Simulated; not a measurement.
# Cl8Zr4, a composed functional: a self-consistent calculation at fixed positions

Program: an electronic-structure code (development build), plane waves with its own PAW datasets. The cell is a known structure type with other elements put in, at an estimated volume. It was generated, and needn't be a real material.

## Input

Lengths are in Å, energies in eV and positions fractional. Keys for the starting density, mixing and convergence are left out.

```yaml
crystal:
  lattice:
    - [3.290324, 0.0, 0.0]
    - [0.0, 6.002938, 0.0]
    - [0.0, 0.0, 13.081501]
  atoms:
    - { symbol: Cl, position: [0.0, 0.2226, 0.8567] }
    - { symbol: Cl, position: [0.5, 0.7774, 0.3567] }
    - { symbol: Zr, position: [0.0, 0.4922, 0.0066] }
    - { symbol: Zr, position: [0.5, 0.5078, 0.5066] }
    - { symbol: Cl, position: [0.0, 0.8824, 0.1135] }
    - { symbol: Cl, position: [0.5, 0.1176, 0.6135] }
    - { symbol: Cl, position: [0.0, 0.6161, 0.651] }
    - { symbol: Cl, position: [0.5, 0.3839, 0.151] }
    - { symbol: Cl, position: [0.0, 0.2745, 0.3945] }
    - { symbol: Cl, position: [0.5, 0.7255, 0.8945] }
    - { symbol: Zr, position: [0.0, 0.8849, 0.5] }
    - { symbol: Zr, position: [0.5, 0.1151, 0.0] }
kpoints:
  mp_grid: { grid: [6, 3, 2], shift: [0.0, 0.5, 0.0] }
magnetization:
  spin_polarized: false
scf:
  occupations: { method: gaussian, width: 0.0781 }
  lower_state_search: "off"
hamiltonian:
  pseudopotentials: { kind: paw }
  xc: { exchange: slater, correlation: pbe }
basis:
  ecutwfc: 420
```

## Result

- Free energy: -24360.3427 eV per cell, -2030.0286 eV per atom (its zero depends on the PAW datasets)
- Energy extrapolated to zero smearing: -24360.3427 eV per cell
- Valence electrons: 104
- k-points at the start of the run: 16
- Spin: not polarised

Electrons near each atom are the smooth valence density's integral over a sphere (radii in Å: Cl 1.28, Zr 1.40). The spheres may overlap, only waves up to 11 Å⁻¹ are summed, and the values aren't ionic charges.

| Atom | Electrons |
|---|---|
| Cl 1 | 6.24 |
| Cl 2 | 6.24 |
| Zr 3 | 10.30 |
| Zr 4 | 10.30 |
| Cl 5 | 6.21 |
| Cl 6 | 6.21 |
| Cl 7 | 6.23 |
| Cl 8 | 6.23 |
| Cl 9 | 6.21 |
| Cl 10 | 6.21 |
| Zr 11 | 10.30 |
| Zr 12 | 10.30 |

Long-wave Fourier components of the smooth valence density, as the integral over the cell of the density times exp(-iG·r), in electrons:

| h k l | d, Å | Re | Im |
|---|---|---|---|
| 0 0 2 | 6.541 | 38.3 | -1.59 |
| 0 1 0 | 6.003 | -4.77 | 0.00 |
| 0 1 1 | 5.456 | 0.64 | -10.3 |
| 0 1 -1 | 5.456 | -0.64 | -10.3 |
| 0 1 2 | 4.423 | -1.51 | 1.22 |
| 0 1 -2 | 4.423 | -1.51 | -1.22 |
| 0 1 3 | 3.528 | -1.03 | -3.89 |
| 0 1 -3 | 3.528 | 1.03 | -3.89 |
| 0 0 4 | 3.270 | -0.95 | 0.52 |
| 1 0 1 | 3.191 | 0.03 | 1.83 |
| 1 0 -1 | 3.191 | 0.03 | -1.83 |
| 0 2 0 | 3.002 | 1.35 | 0.00 |
| 0 2 1 | 2.925 | 12.7 | -4.18 |
| 0 2 -1 | 2.925 | -12.7 | -4.18 |

This state isn't known to be the ground state.
